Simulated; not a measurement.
# Ba2Ag4, a composed functional: a self-consistent calculation at fixed positions

Program: an electronic-structure code (development build), plane waves with its own PAW datasets. The cell is a known structure type with other elements put in, at an estimated volume. It was generated, and needn't be a real material.

## Input

Lengths are in Å, energies in eV and positions fractional. Keys for the starting density, mixing and convergence are left out.

```yaml
crystal:
  lattice:
    - [-2.569503, 4.191102, 4.204544]
    - [5.139006, 0.0, 0.0]
    - [2.569503, 4.191102, -4.204544]
  atoms:
    - { symbol: Ba, position: [0.302, 0.052, 0.198] }
    - { symbol: Ba, position: [0.698, 0.948, 0.802] }
    - { symbol: Ag, position: [0.274, 0.335, 0.604] }
    - { symbol: Ag, position: [0.896, 0.335, 0.226] }
    - { symbol: Ag, position: [0.726, 0.665, 0.396] }
    - { symbol: Ag, position: [0.104, 0.665, 0.774] }
kpoints:
  mp_grid: { grid: [2, 3, 2], shift: [0, 0, 0] }
magnetization:
  spin_polarized: false
scf:
  occupations: { method: fermi_dirac }
hamiltonian:
  pseudopotentials: { kind: paw }
  xc:
    exchange: hjs_pbesol
    correlation: pbesol
    exx: { coeff: 0.275, omega: 0.259 }
basis:
  ecutwfc: 420
```

## Result

The hybrid ran on the mesh above. Its free energy and density were then corrected to a 3×4×3 mesh, by adding the change that a PBEsol run showed between the two meshes.

- Free energy: -41973.0120 eV per cell, -6995.5020 eV per atom (its zero depends on the PAW datasets)
- Valence electrons: 96
- k-points at the start of the run: 6
- Spin: not polarised

Electrons near each atom are the smooth valence density's integral over a sphere (radii in Å: Ba 1.40, Ag 1.40). The spheres may overlap, only waves up to 11 Å⁻¹ are summed, and the values aren't ionic charges.

| Atom | Electrons |
|---|---|
| Ba 1 | 7.32 |
| Ba 2 | 7.32 |
| Ag 3 | 18.02 |
| Ag 4 | 18.02 |
| Ag 5 | 18.02 |
| Ag 6 | 18.02 |

Long-wave Fourier components of the smooth valence density, as the integral over the cell of the density times exp(-iG·r), in electrons:

| h k l | d, Å | Re | Im |
|---|---|---|---|
| 0 0 1 | 5.937 | -17.3 | 0.00 |
| 1 0 0 | 5.937 | 17.3 | 0.00 |
| 0 1 0 | 4.385 | -21.0 | 0.00 |
| 1 -1 -1 | 4.385 | -21.0 | 0.00 |
| 1 0 -1 | 4.205 | -20.9 | 0.00 |
| 1 0 1 | 4.191 | 33.3 | 0.00 |
| 0 1 -1 | 3.034 | 20.9 | 0.00 |
| 1 1 0 | 3.034 | -20.9 | 0.00 |
| 1 -1 -2 | 3.034 | 20.9 | 0.00 |
| 2 -1 -1 | 3.034 | -20.9 | 0.00 |
| 0 1 2 | 3.030 | -25.3 | 0.00 |
| 1 1 1 | 3.030 | -25.3 | 0.00 |
| 1 -1 1 | 3.030 | -25.3 | 0.00 |
| 2 -1 0 | 3.030 | -25.3 | 0.00 |

This state isn't known to be the ground state.
